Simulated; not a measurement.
# Co3B2Ce, r2SCANh: a self-consistent calculation at fixed positions

Program: an electronic-structure code (development build), plane waves with its own PAW datasets. The cell matches entry 1510931 of the Crystallography Open Database, at 1.000 times its volume per atom.

## Input

Lengths are in Å, energies in eV and positions fractional. Keys for the starting density, mixing and convergence are left out.

```yaml
crystal:
  lattice:
    - [5.061, 0.0, 0.0]
    - [-2.5305, 4.38295, 0.0]
    - [0.0, 0.0, 3.038]
  atoms:
    - { symbol: Co, position: [0.5, 0.0, 0.5] }
    - { symbol: Co, position: [0.5, 0.5, 0.5] }
    - { symbol: Co, position: [0.0, 0.5, 0.5] }
    - { symbol: B, position: [0.3333, 0.6667, 0.0] }
    - { symbol: B, position: [0.6666, 0.3333, 0.0] }
    - { symbol: Ce, position: [0.0, 0.0, 0.0] }
kpoints:
  mp_grid: { grid: [3, 3, 4], shift: [0, 0, 0] }
magnetization:
  spin_polarized: false
scf:
  occupations: { method: fermi_dirac }
hamiltonian:
  pseudopotentials: { kind: paw }
  xc: r2scanh
basis:
  ecutwfc: 500
```

## Result

The hybrid ran on the mesh above. Its free energy and density were then corrected to a 4×4×6 mesh, by adding the change that an r2SCAN run showed between the two meshes.

- Free energy: -22294.5835 eV per cell, -3715.7639 eV per atom (its zero depends on the PAW datasets)
- Valence electrons: 69
- k-points at the start of the run: 12
- Spin: not polarised

Electrons near each atom are the smooth valence density's integral over a sphere (radii in Å: Co 1.39, B 1.15, Ce 1.40). The spheres may overlap, only waves up to 11 Å⁻¹ are summed, and the values aren't ionic charges.

| Atom | Electrons |
|---|---|
| Co 1 | 17.36 |
| Co 2 | 17.36 |
| Co 3 | 17.36 |
| B 4 | 2.93 |
| B 5 | 2.93 |
| Ce 6 | 9.35 |

Long-wave Fourier components of the smooth valence density, as its integral over the cell times exp(-iG·r), in electrons:

| h k l | d, Å | Re | Im |
|---|---|---|---|
| 1 0 0 | 4.383 | -9.37 | 0.00 |
| 1 -1 0 | 4.383 | -9.37 | 0.00 |
| 0 1 0 | 4.383 | -9.37 | 0.00 |
| 0 0 1 | 3.038 | -30.8 | 0.00 |
| 2 -1 0 | 2.530 | -6.50 | 0.00 |
| 1 1 0 | 2.530 | -6.50 | 0.00 |
| 1 -2 0 | 2.530 | -6.50 | 0.00 |
| 1 0 1 | 2.497 | 13.4 | 0.00 |
| 1 0 -1 | 2.497 | 13.4 | 0.00 |
| 1 -1 1 | 2.497 | 13.4 | 0.00 |
| 1 -1 -1 | 2.497 | 13.4 | 0.00 |
| 0 1 1 | 2.497 | 13.4 | 0.00 |
| 0 1 -1 | 2.497 | 13.4 | 0.00 |
| 2 0 0 | 2.192 | 32.2 | 0.00 |

This state isn't known to be the ground state.
